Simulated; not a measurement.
# F6K2Ti, a composed functional: a self-consistent calculation at fixed positions

Program: an electronic-structure code (development build), plane waves with its own PAW datasets. The cell is a slab in vacuum. It was generated, and needn't be a real material.

## Input

Lengths are in Å, energies in eV and positions fractional. Keys for the starting density, mixing and convergence are left out.

```yaml
crystal:
  lattice:
    - [6.094463, 0.0, 0.0]
    - [-3.091528, 5.047799, 0.0]
    - [0.0, 0.0, 20.92552148]
  atoms:
    - { symbol: F, position: [0.031228, 0.455217, 0.52596691] }
    - { symbol: F, position: [0.177847, 0.274339, 0.40620254] }
    - { symbol: F, position: [0.722375, 0.822148, 0.40715468] }
    - { symbol: F, position: [0.508097, 0.969128, 0.52434407] }
    - { symbol: F, position: [0.192604, 0.804008, 0.41521569] }
    - { symbol: F, position: [0.49782, 0.425398, 0.53066332] }
    - { symbol: K, position: [0.742572, 0.31389, 0.40778697] }
    - { symbol: K, position: [0.009845, 0.929146, 0.52876348] }
    - { symbol: Ti, position: [0.637643, 0.2449, 0.59379746], spin: 1.0 }
kpoints:
  mp_grid: { grid: [4, 4, 1], shift: [0.0, 0.0, 0.0] }
magnetization:
  spin_polarized: true
scf:
  occupations: { method: fermi_dirac }
hamiltonian:
  pseudopotentials: { kind: paw }
  xc: { exchange: r2scan, correlation: pbesol }
efield:
  axis: 3
  dipole_correction: true
basis:
  ecutwfc: 500
```

## Result

- Free energy: -10464.2175 eV per cell, -1162.6908 eV per atom (its zero depends on the PAW datasets)
- Energy extrapolated to zero smearing: -10464.1798 eV per cell
- Valence electrons: 72
- k-points at the start of the run: 10
- Spin: collinear
- Total spin moment of the cell: about 0.0 μB

Electrons near each atom are the smooth valence density's integral over a sphere (radii in Å: F 0.96, K 1.40, Ti 1.40). The spheres may overlap, only waves up to 11 Å⁻¹ are summed, and the values aren't ionic charges. The spin moments are the program's own, from other spheres that don't overlap.

| Atom | Electrons | Spin moment, μB |
|---|---|---|
| F 1 | 6.63 | -0.02 |
| F 2 | 6.43 | -0.67 |
| F 3 | 6.47 | -0.60 |
| F 4 | 6.66 | -0.04 |
| F 5 | 6.45 | -0.63 |
| F 6 | 6.65 | -0.03 |
| K 7 | 7.79 | 0.00 |
| K 8 | 7.80 | 0.00 |
| Ti 9 | 10.51 | 1.07 |

Long-wave Fourier components of the smooth valence density, as its integral over the cell times exp(-iG·r), in electrons:

| h k l | d, Å | Re | Im |
|---|---|---|---|
| 0 0 1 | 20.925 | -64.2 | -4.63 |
| 0 0 2 | 10.463 | 44.0 | 6.46 |
| 0 0 3 | 6.975 | -18.8 | -3.61 |
| 1 -1 0 | 5.238 | -8.43 | -7.31 |
| 0 0 4 | 5.231 | -3.18 | -3.96 |
| 1 0 0 | 5.197 | -2.28 | 7.13 |
| 1 -1 1 | 5.081 | 11.3 | 2.52 |
| 1 -1 -1 | 5.081 | 3.08 | 10.2 |
| 0 1 0 | 5.048 | 2.01 | -10.9 |
| 1 0 1 | 5.044 | -0.95 | -10.9 |
| 1 0 -1 | 5.044 | 4.44 | -0.10 |
| 0 1 1 | 4.907 | 2.98 | 8.31 |
| 0 1 -1 | 4.907 | -6.50 | 9.44 |
| 1 -1 2 | 4.684 | -10.7 | 2.14 |

This state isn't known to be the ground state.
